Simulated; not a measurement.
# FeHf6Bi2, PBE: a self-consistent calculation at fixed positions

Program: an electronic-structure code (development build), plane waves with its own PAW datasets. The cell is a known structure type with other elements put in, then strained and with its atoms displaced. It was generated, and needn't be a real material.

## Input

Lengths are in Å, energies in eV and positions fractional. Keys for the starting density, mixing and convergence are left out.

```yaml
crystal:
  lattice:
    - [7.925043, -0.016776, -0.006021]
    - [-3.97705, 6.868912, -0.003343]
    - [-0.00305, -0.003716, 4.020408]
  atoms:
    - { symbol: Fe, position: [0.975047, 0.98818, 0.529986] }
    - { symbol: Hf, position: [0.22945, 0.005741, 0.022209] }
    - { symbol: Hf, position: [0.778369, 0.778904, 0.040521] }
    - { symbol: Hf, position: [0.995283, 0.255445, 0.965578] }
    - { symbol: Hf, position: [0.637452, 0.023939, 0.468603] }
    - { symbol: Hf, position: [0.389069, 0.353806, 0.491126] }
    - { symbol: Hf, position: [0.006777, 0.58003, 0.498276] }
    - { symbol: Bi, position: [0.313562, 0.657505, 0.057173] }
    - { symbol: Bi, position: [0.690895, 0.321908, 0.014105] }
kpoints:
  mp_grid: { grid: [3, 3, 5], shift: [0.0, 0.5, 0.0] }
magnetization:
  spin_polarized: false
scf:
  occupations: { method: fermi_dirac }
  lower_state_search: "off"
hamiltonian:
  pseudopotentials: { kind: paw }
  xc: pbe
basis:
  ecutwfc: 420
```

## Result

- Free energy: -123601.2117 eV per cell, -13733.4680 eV per atom (its zero depends on the PAW datasets)
- Energy extrapolated to zero smearing: -123601.0562 eV per cell
- Valence electrons: 202
- k-points at the start of the run: 23
- Spin: not polarised

Electrons near each atom are the smooth valence density's integral over a sphere (radii in Å: Fe 1.40, Hf 1.40, Bi 1.40). The spheres may overlap, only waves up to 11 Å⁻¹ are summed, and the values aren't ionic charges.

| Atom | Electrons |
|---|---|
| Fe 1 | 15.83 |
| Hf 2 | 23.85 |
| Hf 3 | 23.90 |
| Hf 4 | 24.01 |
| Hf 5 | 23.84 |
| Hf 6 | 23.73 |
| Hf 7 | 23.85 |
| Bi 8 | 13.05 |
| Bi 9 | 13.15 |

Long-wave Fourier components of the smooth valence density, as its integral over the cell times exp(-iG·r), in electrons:

| h k l | d, Å | Re | Im |
|---|---|---|---|
| 1 -1 0 | 6.875 | 8.90 | 2.66 |
| 0 1 0 | 6.861 | 17.6 | -12.0 |
| 1 0 0 | 6.850 | 26.2 | 4.79 |
| 0 0 1 | 4.020 | 5.92 | -11.0 |
| 1 -2 0 | 3.969 | 6.70 | 1.28 |
| 2 -1 0 | 3.962 | -22.2 | -2.11 |
| 1 1 0 | 3.954 | -13.2 | 18.6 |
| 0 1 -1 | 3.471 | 1.14 | 7.59 |
| 1 -1 -1 | 3.471 | 12.4 | -1.24 |
| 1 0 -1 | 3.471 | 11.6 | -12.3 |
| 1 -1 1 | 3.470 | 7.08 | 1.11 |
| 0 1 1 | 3.466 | 19.4 | 3.46 |
| 1 0 1 | 3.464 | 14.6 | 7.22 |
| 2 -2 0 | 3.438 | 21.3 | -17.5 |

This state isn't known to be the ground state.
